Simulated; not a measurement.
# Zn4F8, r2SCAN: a self-consistent calculation at fixed positions

Program: an electronic-structure code (development build), plane waves with its own PAW datasets. The cell is strained, with displaced atoms. It was generated, and needn't be a real material.

## Input

Lengths are in Å, energies in eV and positions fractional. Keys for the starting density, mixing and convergence are left out.

```yaml
crystal:
  lattice:
    - [4.660077, -0.04693, 0.008376]
    - [-0.04135, 4.740465, 3.104806]
    - [0.05251, -4.71605, 3.068159]
  atoms:
    - { symbol: Zn, position: [0.9944, 0.013281, 0.993186] }
    - { symbol: Zn, position: [0.001124, 0.491182, 0.491187] }
    - { symbol: Zn, position: [0.502494, 0.505807, 0.997884] }
    - { symbol: Zn, position: [0.494928, 0.994501, 0.47856] }
    - { symbol: F, position: [0.308713, 0.648516, 0.35403] }
    - { symbol: F, position: [0.2957, 0.146328, 0.841541] }
    - { symbol: F, position: [0.199074, 0.144462, 0.346402] }
    - { symbol: F, position: [0.194473, 0.656282, 0.850323] }
    - { symbol: F, position: [0.700668, 0.839103, 0.153388] }
    - { symbol: F, position: [0.710782, 0.350066, 0.650539] }
    - { symbol: F, position: [0.805223, 0.340458, 0.146641] }
    - { symbol: F, position: [0.79895, 0.844118, 0.635786] }
kpoints:
  mp_grid: { grid: [4, 4, 4], shift: [0.5, 0.0, 0.5] }
magnetization:
  spin_polarized: false
scf:
  occupations: { method: fermi_dirac }
  lower_state_search: "off"
hamiltonian:
  pseudopotentials: { kind: paw }
  xc: r2scan
basis:
  ecutwfc: 500
```

## Result

- Free energy: -19788.3645 eV per cell, -1649.0304 eV per atom (its zero depends on the PAW datasets)
- Energy extrapolated to zero smearing: -19788.3645 eV per cell
- Valence electrons: 104
- k-points at the start of the run: 32
- Spin: not polarised

Electrons near each atom are the smooth valence density's integral over a sphere (radii in Å: Zn 1.40, F 0.96). The spheres may overlap, only waves up to 11 Å⁻¹ are summed, and the values aren't ionic charges.

| Atom | Electrons |
|---|---|
| Zn 1 | 11.69 |
| Zn 2 | 11.69 |
| Zn 3 | 11.56 |
| Zn 4 | 11.74 |
| F 5 | 6.78 |
| F 6 | 6.77 |
| F 7 | 6.78 |
| F 8 | 6.76 |
| F 9 | 6.80 |
| F 10 | 6.78 |
| F 11 | 6.78 |
| F 12 | 6.76 |

Long-wave Fourier components of the smooth valence density, as its integral over the cell times exp(-iG·r), in electrons:

| h k l | d, Å | Re | Im |
|---|---|---|---|
| 0 1 0 | 5.188 | 0.21 | -0.15 |
| 0 0 1 | 5.150 | -0.65 | -1.46 |
| 0 1 -1 | 4.727 | -0.47 | -0.05 |
| 1 0 0 | 4.659 | 0.70 | 0.33 |
| 1 -1 0 | 3.480 | 0.04 | 1.82 |
| 1 0 1 | 3.479 | 0.64 | 1.90 |
| 1 1 0 | 3.453 | 0.07 | -3.40 |
| 1 0 -1 | 3.431 | -0.05 | -0.94 |
| 1 -1 1 | 3.352 | 39.6 | 1.42 |
| 1 1 -1 | 3.286 | 39.4 | -2.13 |
| 0 1 1 | 3.086 | 0.11 | -1.31 |
| 0 2 -1 | 2.816 | -0.82 | -2.83 |
| 0 1 -2 | 2.798 | -0.33 | -1.45 |
| 0 2 0 | 2.594 | 17.1 | -1.12 |

This state isn't known to be the ground state.
